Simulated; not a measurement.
# Hg2Ge4Pr4, PBE: a self-consistent calculation at fixed positions

Program: an electronic-structure code (development build), plane waves with its own PAW datasets. The cell is a known structure type with other elements put in, then strained and with its atoms displaced. It was generated, and needn't be a real material.

## Input

Lengths are in Å, energies in eV and positions fractional. Keys for the starting density, mixing and convergence are left out.

```yaml
crystal:
  lattice:
    - [7.713555, 0.118964, 0.017297]
    - [0.118964, 7.628877, -0.114933]
    - [0.009983, -0.066331, 4.494171]
  atoms:
    - { symbol: Hg, position: [0.000501, 0.992744, 0.959784] }
    - { symbol: Hg, position: [0.472144, 0.47393, 0.075009] }
    - { symbol: Ge, position: [0.37658, 0.884799, 0.003789] }
    - { symbol: Ge, position: [0.104832, 0.418975, 0.023717] }
    - { symbol: Ge, position: [0.594865, 0.130389, 0.958633] }
    - { symbol: Ge, position: [0.859086, 0.643709, 0.980704] }
    - { symbol: Pr, position: [0.147273, 0.686523, 0.531686] }
    - { symbol: Pr, position: [0.322548, 0.207603, 0.512249] }
    - { symbol: Pr, position: [0.822299, 0.2969, 0.437784] }
    - { symbol: Pr, position: [0.645385, 0.806397, 0.541625] }
kpoints:
  mp_grid: { grid: [3, 3, 4], shift: [0.5, 0.5, 0.0] }
magnetization:
  spin_polarized: false
scf:
  occupations: { method: fermi_dirac }
  lower_state_search: "off"
hamiltonian:
  pseudopotentials: { kind: paw }
  xc: pbe
basis:
  ecutwfc: 420
```

## Result

- Free energy: -72548.4153 eV per cell, -7254.8415 eV per atom (its zero depends on the PAW datasets)
- Energy extrapolated to zero smearing: -72547.4550 eV per cell
- Valence electrons: 148
- k-points at the start of the run: 19
- Spin: not polarised

Electrons near each atom are the smooth valence density's integral over a sphere (radii in Å: Hg 1.40, Ge 1.40, Pr 1.40). The spheres may overlap, only waves up to 11 Å⁻¹ are summed, and the values aren't ionic charges.

| Atom | Electrons |
|---|---|
| Hg 1 | 18.55 |
| Hg 2 | 18.59 |
| Ge 3 | 12.92 |
| Ge 4 | 13.00 |
| Ge 5 | 12.99 |
| Ge 6 | 12.97 |
| Pr 7 | 10.41 |
| Pr 8 | 10.38 |
| Pr 9 | 10.36 |
| Pr 10 | 10.42 |

Long-wave Fourier components of the smooth valence density, as its integral over the cell times exp(-iG·r), in electrons:

| h k l | d, Å | Re | Im |
|---|---|---|---|
| 1 0 0 | 7.711 | -1.39 | -3.05 |
| 0 1 0 | 7.624 | -1.33 | 0.17 |
| 1 1 0 | 5.508 | -0.85 | 9.12 |
| 1 -1 0 | 5.339 | 1.20 | -3.70 |
| 0 0 1 | 4.493 | 42.6 | 0.46 |
| 0 1 -1 | 3.922 | 7.38 | -12.4 |
| 1 0 1 | 3.890 | -1.70 | 4.37 |
| 1 0 -1 | 3.873 | 2.71 | -7.63 |
| 2 0 0 | 3.855 | 20.6 | 3.23 |
| 0 1 1 | 3.821 | -5.29 | 15.3 |
| 0 2 0 | 3.812 | 9.14 | 4.56 |
| 1 1 -1 | 3.512 | 10.6 | 11.3 |
| 2 1 0 | 3.484 | -1.05 | -3.49 |
| 1 -1 1 | 3.480 | 11.0 | -6.11 |

This state isn't known to be the ground state.
